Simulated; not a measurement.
# Hg4Se4Os4Cl4, r2SCAN: a self-consistent calculation at fixed positions

Program: an electronic-structure code (development build), plane waves with its own PAW datasets. The cell is a known structure type with other elements put in, then strained and with its atoms displaced. It was generated, and needn't be a real material.

## Input

Lengths are in Å, energies in eV and positions fractional. Keys for the starting density, mixing and convergence are left out.

```yaml
crystal:
  lattice:
    - [6.999255, -0.002397, 0.002023]
    - [-0.004403, 12.820507, 0.020291]
    - [0.001239, 0.006765, 4.276525]
  atoms:
    - { symbol: Hg, position: [0.113089, 0.270016, 0.003457] }
    - { symbol: Hg, position: [0.902454, 0.741255, 0.966921] }
    - { symbol: Hg, position: [0.60638, 0.260816, 0.979563] }
    - { symbol: Hg, position: [0.411807, 0.771191, 0.975546] }
    - { symbol: Se, position: [0.33108, 0.111061, 0.999642] }
    - { symbol: Se, position: [0.661944, 0.88191, 0.956584] }
    - { symbol: Se, position: [0.82813, 0.397403, 0.996205] }
    - { symbol: Se, position: [0.153536, 0.627112, 0.014939] }
    - { symbol: Os, position: [0.241814, 0.048677, 0.51293] }
    - { symbol: Os, position: [0.753518, 0.972661, 0.54121] }
    - { symbol: Os, position: [0.731721, 0.464175, 0.492416] }
    - { symbol: Os, position: [0.25022, 0.539443, 0.471834] }
    - { symbol: Cl, position: [0.334595, 0.38169, 0.498678] }
    - { symbol: Cl, position: [0.670962, 0.633431, 0.506091] }
    - { symbol: Cl, position: [0.851165, 0.138662, 0.504749] }
    - { symbol: Cl, position: [0.161316, 0.870973, 0.530764] }
kpoints:
  mp_grid: { grid: [3, 2, 4], shift: [0.0, 0.5, 0.5] }
magnetization:
  spin_polarized: false
scf:
  occupations: { method: cold, width: 0.0723 }
  lower_state_search: "off"
hamiltonian:
  pseudopotentials: { kind: paw }
  xc: r2scan
basis:
  ecutwfc: 500
```

## Result

- Free energy: -127135.9618 eV per cell, -7945.9976 eV per atom (its zero depends on the PAW datasets)
- Energy extrapolated to zero smearing: -127135.9662 eV per cell
- Valence electrons: 236
- k-points at the start of the run: 12
- Spin: not polarised

Electrons near each atom are the smooth valence density's integral over a sphere (radii in Å: Hg 1.40, Se 1.40, Os 1.40, Cl 1.28). The spheres may overlap, only waves up to 11 Å⁻¹ are summed, and the values aren't ionic charges.

| Atom | Electrons |
|---|---|
| Hg 1 | 18.63 |
| Hg 2 | 18.77 |
| Hg 3 | 18.67 |
| Hg 4 | 18.76 |
| Se 5 | 15.35 |
| Se 6 | 15.66 |
| Se 7 | 15.47 |
| Se 8 | 15.43 |
| Os 9 | 14.74 |
| Os 10 | 14.79 |
| Os 11 | 14.82 |
| Os 12 | 14.85 |
| Cl 13 | 6.43 |
| Cl 14 | 6.34 |
| Cl 15 | 6.30 |
| Cl 16 | 6.26 |

Long-wave Fourier components of the smooth valence density, as its integral over the cell times exp(-iG·r), in electrons:

| h k l | d, Å | Re | Im |
|---|---|---|---|
| 0 1 0 | 12.820 | -2.70 | 0.81 |
| 1 0 0 | 6.999 | -0.41 | 0.61 |
| 0 2 0 | 6.410 | -14.1 | 5.33 |
| 1 -1 0 | 6.145 | -12.8 | -4.22 |
| 1 1 0 | 6.142 | -16.4 | -2.26 |
| 1 -2 0 | 4.729 | 45.2 | 9.32 |
| 1 2 0 | 4.726 | -46.3 | -5.01 |
| 0 0 1 | 4.277 | 46.2 | 12.5 |
| 0 3 0 | 4.274 | 3.59 | -7.38 |
| 0 1 1 | 4.061 | -6.92 | 12.6 |
| 0 1 -1 | 4.053 | 4.30 | -7.87 |
| 1 0 1 | 3.650 | -9.14 | -2.27 |
| 1 -3 0 | 3.648 | 16.9 | 1.83 |
| 1 0 -1 | 3.648 | 8.33 | 3.18 |

This state isn't known to be the ground state.
